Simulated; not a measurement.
# CsAs3Zn4, r2SCAN: a self-consistent calculation at fixed positions

Program: an electronic-structure code (development build), plane waves with its own PAW datasets. The cell is a known structure type with other elements put in, at an estimated volume. It was generated, and needn't be a real material.

## Input

Lengths are in Å, energies in eV and positions fractional. Keys for the starting density, mixing and convergence are left out.

```yaml
crystal:
  lattice:
    - [4.235117, 0.0, 0.0]
    - [0.0, 4.235117, 0.0]
    - [0.0, 0.0, 10.711519]
  atoms:
    - { symbol: Cs, position: [0.0, 0.0, 0.5] }
    - { symbol: As, position: [0.5, 0.5, 0.27771] }
    - { symbol: As, position: [0.5, 0.5, 0.72229] }
    - { symbol: As, position: [0.0, 0.0, 0.0] }
    - { symbol: Zn, position: [0.0, 0.5, 0.15339] }
    - { symbol: Zn, position: [0.5, 0.0, 0.15339] }
    - { symbol: Zn, position: [0.0, 0.5, 0.84661] }
    - { symbol: Zn, position: [0.5, 0.0, 0.84661] }
kpoints:
  mp_grid: { grid: [4, 4, 2], shift: [0.5, 0.5, 0.0] }
magnetization:
  spin_polarized: false
scf:
  occupations: { method: fermi_dirac }
  lower_state_search: "off"
hamiltonian:
  pseudopotentials: { kind: paw }
  xc: r2scan
basis:
  ecutwfc: 500
```

## Result

- Free energy: -33585.7351 eV per cell, -4198.2169 eV per atom (its zero depends on the PAW datasets)
- Energy extrapolated to zero smearing: -33585.7350 eV per cell
- Valence electrons: 102
- k-points at the start of the run: 6
- Spin: not polarised

Electrons near each atom are the smooth valence density's integral over a sphere (radii in Å: Cs 1.40, As 1.40, Zn 1.40). The spheres may overlap, only waves up to 11 Å⁻¹ are summed, and the values aren't ionic charges.

| Atom | Electrons |
|---|---|
| Cs 1 | 6.75 |
| As 2 | 14.22 |
| As 3 | 14.22 |
| As 4 | 14.25 |
| Zn 5 | 11.22 |
| Zn 6 | 11.22 |
| Zn 7 | 11.22 |
| Zn 8 | 11.22 |

Long-wave Fourier components of the smooth valence density, as its integral over the cell times exp(-iG·r), in electrons:

| h k l | d, Å | Re | Im |
|---|---|---|---|
| 0 0 1 | 10.711 | 27.8 | 0.00 |
| 0 0 2 | 5.356 | -20.2 | 0.00 |
| 0 1 0 | 4.235 | -7.33 | 0.00 |
| 1 0 0 | 4.235 | -7.33 | 0.00 |
| 0 1 1 | 3.938 | 11.3 | 0.00 |
| 0 1 -1 | 3.938 | 11.3 | 0.00 |
| 1 0 1 | 3.938 | 11.3 | 0.00 |
| 1 0 -1 | 3.938 | 11.3 | 0.00 |
| 0 0 3 | 3.571 | -17.1 | 0.00 |
| 0 1 2 | 3.322 | 34.6 | 0.00 |
| 0 1 -2 | 3.322 | 34.6 | 0.00 |
| 1 0 2 | 3.322 | 34.6 | 0.00 |
| 1 0 -2 | 3.322 | 34.6 | 0.00 |
| 1 1 0 | 2.995 | -0.36 | 0.00 |

This state isn't known to be the ground state.
